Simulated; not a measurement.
# H2S, a composed functional: a self-consistent calculation at fixed positions

Program: an electronic-structure code (development build), plane waves with its own PAW datasets. The cell is strained, with displaced atoms. It was generated, and needn't be a real material.

## Input

Lengths are in Å, energies in eV and positions fractional. Keys for the starting density, mixing and convergence are left out.

```yaml
crystal:
  lattice:
    - [0.066667, 2.821224, 2.81468]
    - [2.784576, 0.063534, 2.817814]
    - [2.805124, 2.844905, 0.042986]
  atoms:
    - { symbol: H, position: [0.221139, 0.187725, 0.298065] }
    - { symbol: H, position: [0.704094, 0.772848, 0.798914] }
    - { symbol: S, position: [0.992511, 0.019162, 0.005811] }
kpoints:
  mp_grid: { grid: [6, 6, 6], shift: [0.5, 0.5, 0.5] }
magnetization:
  spin_polarized: false
scf:
  occupations: { method: cold, width: 0.0155 }
  lower_state_search: "off"
hamiltonian:
  pseudopotentials: { kind: paw }
  xc: { exchange: r2scan, correlation: pbe }
basis:
  ecutwfc: 500
```

## Result

- Free energy: -933.4240 eV per cell, -311.1413 eV per atom (its zero depends on the PAW datasets)
- Energy extrapolated to zero smearing: -933.4240 eV per cell
- Valence electrons: 8
- k-points at the start of the run: 108
- Spin: not polarised

Electrons near each atom are the smooth valence density's integral over a sphere (radii in Å: H 0.66, S 1.32). The spheres may overlap, only waves up to 11 Å⁻¹ are summed, and the values aren't ionic charges.

| Atom | Electrons |
|---|---|
| H 1 | 0.37 |
| H 2 | 0.37 |
| S 3 | 4.89 |

Long-wave Fourier components of the smooth valence density, as the integral over the cell of the density times exp(-iG·r), in electrons:

| h k l | d, Å | Re | Im |
|---|---|---|---|
| 1 1 1 | 3.283 | 2.67 | -0.35 |
| 0 0 1 | 3.217 | 2.81 | -0.09 |
| 0 1 0 | 3.185 | 2.99 | -0.30 |
| 1 0 0 | 3.180 | 2.70 | 0.10 |
| 1 0 1 | 2.800 | 1.28 | 0.09 |
| 1 1 0 | 2.794 | 1.33 | -0.56 |
| 0 1 1 | 2.760 | 1.24 | -0.16 |
| 1 1 2 | 1.997 | 1.24 | -0.26 |
| 2 1 1 | 1.992 | 1.23 | 0.17 |
| 1 2 1 | 1.980 | 1.12 | -0.02 |
| 0 1 -1 | 1.964 | 1.09 | 0.22 |
| 1 0 -1 | 1.948 | 1.05 | 0.38 |
| 1 -1 0 | 1.936 | 1.06 | 0.16 |
| 2 1 2 | 1.710 | 0.33 | 0.02 |

This state isn't known to be the ground state.
